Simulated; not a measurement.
# NiP, r2SCAN: a self-consistent calculation at fixed positions

Program: an electronic-structure code (development build), plane waves with its own PAW datasets. The cell is a known structure type with other elements put in, at an estimated volume. It was generated, and needn't be a real material.

## Input

Lengths are in Å, energies in eV and positions fractional. Keys for the starting density, mixing and convergence are left out.

```yaml
crystal:
  lattice:
    - [0.0, 2.59918266, 2.59918266]
    - [2.59918266, 0.0, 2.59918266]
    - [2.59918266, 2.59918266, 0.0]
  atoms:
    - { symbol: Ni, position: [0.0, 0.0, 0.0], spin: 3.0 }
    - { symbol: P, position: [0.25, 0.25, 0.25] }
kpoints:
  mp_grid: { grid: [6, 6, 6], shift: [0.0, 0.0, 0.0] }
magnetization:
  spin_polarized: true
scf:
  occupations: { method: fermi_dirac, width: 0.0331 }
hamiltonian:
  pseudopotentials: { kind: paw }
  xc: r2scan
basis:
  ecutwfc: 500
```

## Result

- Free energy: -6604.6021 eV per cell, -3302.3011 eV per atom (its zero depends on the PAW datasets)
- Energy extrapolated to zero smearing: -6604.6006 eV per cell
- Valence electrons: 23
- k-points at the start of the run: 16
- Spin: collinear, with every site's spin moment under 0.01 μB

Electrons near each atom are the smooth valence density's integral over a sphere (radii in Å: Ni 1.38, P 1.39). The spheres may overlap, only waves up to 11 Å⁻¹ are summed, and the values aren't ionic charges.

| Atom | Electrons |
|---|---|
| Ni 1 | 17.82 |
| P 2 | 4.68 |

Long-wave Fourier components of the smooth valence density, as its integral over the cell times exp(-iG·r), in electrons:

| h k l | d, Å | Re | Im |
|---|---|---|---|
| 0 0 1 | 3.001 | 13.6 | -1.71 |
| 0 1 0 | 3.001 | 13.6 | -1.71 |
| 1 0 0 | 3.001 | 13.6 | -1.71 |
| 1 1 1 | 3.001 | 13.6 | 1.71 |
| 0 1 1 | 2.599 | 11.4 | 0.00 |
| 1 0 1 | 2.599 | 11.4 | 0.00 |
| 1 1 0 | 2.599 | 11.4 | 0.00 |
| 0 1 -1 | 1.838 | 9.83 | 0.00 |
| 1 0 -1 | 1.838 | 9.83 | 0.00 |
| 1 1 2 | 1.838 | 9.83 | 0.00 |
| 1 -1 0 | 1.838 | 9.83 | 0.00 |
| 1 2 1 | 1.838 | 9.83 | 0.00 |
| 2 1 1 | 1.838 | 9.83 | 0.00 |
| 0 1 2 | 1.567 | 8.21 | -0.19 |

This state isn't known to be the ground state.
